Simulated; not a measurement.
# Cl8Sm4, PBE: a self-consistent calculation at fixed positions

Program: an electronic-structure code (development build), plane waves with its own PAW datasets. The cell is a known structure type with other elements put in, at an estimated volume. It was generated, and needn't be a real material.

## Input

Lengths are in Å, energies in eV and positions fractional. Keys for the starting density, mixing and convergence are left out.

```yaml
crystal:
  lattice:
    - [3.08580153, 9.25740357, -4.9634716]
    - [6.17160204, 0.0, 0.0]
    - [-3.08580153, 3.08580052, 4.9634716]
  atoms:
    - { symbol: Cl, position: [0.0625, 0.3522, 0.3125] }
    - { symbol: Cl, position: [0.5625, 0.3522, 0.8125] }
    - { symbol: Cl, position: [0.4489, 0.125, 0.1989] }
    - { symbol: Cl, position: [0.9489, 0.125, 0.6989] }
    - { symbol: Cl, position: [0.3125, 0.8978, 0.5625] }
    - { symbol: Cl, position: [0.8125, 0.8978, 0.0625] }
    - { symbol: Cl, position: [0.1761, 0.625, 0.9261] }
    - { symbol: Cl, position: [0.6761, 0.625, 0.4261] }
    - { symbol: Sm, position: [0.0, 0.0, 0.0], spin: 5.0 }
    - { symbol: Sm, position: [0.5, 0.0, 0.5], spin: -5.0 }
    - { symbol: Sm, position: [0.125, 0.25, 0.625], spin: 5.0 }
    - { symbol: Sm, position: [0.625, 0.25, 0.125], spin: -5.0 }
kpoints:
  mp_grid: { grid: [2, 4, 3], shift: [0.5, 0.5, 0.5] }
magnetization:
  spin_polarized: true
scf:
  occupations: { method: fermi_dirac, width: 0.0686 }
hamiltonian:
  pseudopotentials: { kind: paw }
  xc: pbe
basis:
  ecutwfc: 420
```

## Result

- Free energy: -41632.9866 eV per cell, -3469.4156 eV per atom (its zero depends on the PAW datasets)
- Energy extrapolated to zero smearing: -41632.7332 eV per cell
- Valence electrons: 120
- k-points at the start of the run: 12
- Spin: collinear
- Total spin moment of the cell: about 0.0 μB

Electrons near each atom are the smooth valence density's integral over a sphere (radii in Å: Cl 1.28, Sm 1.40). The spheres may overlap, only waves up to 11 Å⁻¹ are summed, and the values aren't ionic charges. The spin moments are the program's own, from other spheres that don't overlap.

| Atom | Electrons | Spin moment, μB |
|---|---|---|
| Cl 1 | 6.41 | -0.01 |
| Cl 2 | 6.41 | 0.01 |
| Cl 3 | 6.41 | 0.02 |
| Cl 4 | 6.41 | -0.02 |
| Cl 5 | 6.41 | 0.00 |
| Cl 6 | 6.41 | 0.00 |
| Cl 7 | 6.41 | -0.02 |
| Cl 8 | 6.41 | 0.02 |
| Sm 9 | 14.21 | 5.51 |
| Sm 10 | 14.21 | -5.51 |
| Sm 11 | 14.21 | 5.51 |
| Sm 12 | 14.21 | -5.51 |

Long-wave Fourier components of the smooth valence density, as its integral over the cell times exp(-iG·r), in electrons:

| h k l | d, Å | Re | Im |
|---|---|---|---|
| 2 0 0 | 5.241 | 27.5 | -27.5 |
| 0 1 0 | 5.241 | 27.5 | -27.5 |
| 1 1 -1 | 5.241 | 27.5 | 27.5 |
| 1 0 1 | 5.241 | 27.5 | 27.5 |
| 3 1 -1 | 3.277 | 38.5 | -31.7 |
| 2 -1 0 | 3.277 | 38.5 | 31.7 |
| 0 1 -2 | 3.277 | 38.5 | 31.7 |
| 1 1 1 | 3.277 | 38.5 | 31.7 |
| 3 0 1 | 3.086 | 7.67 | 0.00 |
| 1 2 -1 | 3.086 | 7.67 | 0.01 |
| 3 0 -1 | 2.916 | 15.9 | 15.9 |
| 1 -1 -1 | 2.916 | 15.9 | -15.8 |
| 2 1 -2 | 2.916 | 15.8 | -15.9 |
| 0 0 2 | 2.916 | 15.8 | -15.8 |

A later search on this cell and these settings reached a state 6.0 meV per atom lower, so the state above isn't the ground state. An open f shell has many self-consistent states, and a run often ends in a higher one.
